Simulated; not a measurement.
# Ti2CaSe2, a composed functional: a self-consistent calculation at fixed positions

Program: an electronic-structure code (development build), plane waves with its own PAW datasets. The cell is a known structure type with other elements put in, at an estimated volume. It was generated, and needn't be a real material.

## Input

Lengths are in Å, energies in eV and positions fractional. Keys for the starting density, mixing and convergence are left out.

```yaml
crystal:
  lattice:
    - [2.05992873, 3.56790107, 0.0]
    - [-2.05992873, 3.56790107, 0.0]
    - [0.0, 0.0, 6.82076914]
  atoms:
    - { symbol: Ti, position: [0.3333, 0.3334, 0.37649], spin: 1.0 }
    - { symbol: Ti, position: [0.6667, 0.6666, 0.62351], spin: -1.0 }
    - { symbol: Ca, position: [0.0, 0.0, 0.0] }
    - { symbol: Se, position: [0.3333, 0.3334, 0.7463] }
    - { symbol: Se, position: [0.6667, 0.6666, 0.2537] }
kpoints:
  mp_grid: { grid: [5, 5, 3], shift: [0, 0, 0] }
magnetization:
  spin_polarized: true
scf:
  occupations: { method: fermi_dirac }
hamiltonian:
  pseudopotentials: { kind: paw }
  xc:
    exchange: pbe
    correlation: pbe
    exx: { coeff: 0.263, omega: 0.231 }
basis:
  ecutwfc: 420
```

## Result

- Free energy: -17762.3018 eV per cell, -3552.4604 eV per atom (its zero depends on the PAW datasets)
- Energy extrapolated to zero smearing: -17762.2697 eV per cell
- Valence electrons: 66
- k-points at the start of the run: 24
- Spin: collinear
- Total spin moment of the cell: about 0.0 μB

Electrons near each atom are the smooth valence density's integral over a sphere (radii in Å: Ti 1.40, Ca 1.40, Se 1.40). The spheres may overlap, only waves up to 11 Å⁻¹ are summed, and the values aren't ionic charges. The spin moments are the program's own, from other spheres that don't overlap.

| Atom | Electrons | Spin moment, μB |
|---|---|---|
| Ti 1 | 11.11 | 1.01 |
| Ti 2 | 11.11 | -1.01 |
| Ca 3 | 8.51 | 0.00 |
| Se 4 | 15.40 | 0.01 |
| Se 5 | 15.40 | -0.01 |

Long-wave Fourier components of the smooth valence density, as its integral over the cell times exp(-iG·r), in electrons:

| h k l | d, Å | Re | Im |
|---|---|---|---|
| 0 0 1 | 6.821 | -7.39 | 0.00 |
| 0 1 0 | 3.568 | -14.0 | 0.00 |
| 1 1 0 | 3.568 | -13.9 | 0.00 |
| 1 0 0 | 3.568 | -13.9 | 0.00 |
| 0 0 2 | 3.410 | -16.9 | 0.00 |
| 0 1 1 | 3.162 | 21.8 | 0.00 |
| 0 1 -1 | 3.162 | 1.24 | 0.00 |
| 1 1 1 | 3.162 | 1.23 | 0.00 |
| 1 1 -1 | 3.162 | 21.8 | 0.00 |
| 1 0 1 | 3.162 | 21.8 | 0.00 |
| 1 0 -1 | 3.162 | 1.23 | 0.00 |
| 0 1 2 | 2.465 | 23.9 | 0.00 |
| 0 1 -2 | 2.465 | 4.10 | 0.00 |
| 1 1 2 | 2.465 | 4.08 | 0.00 |

This state isn't known to be the ground state.
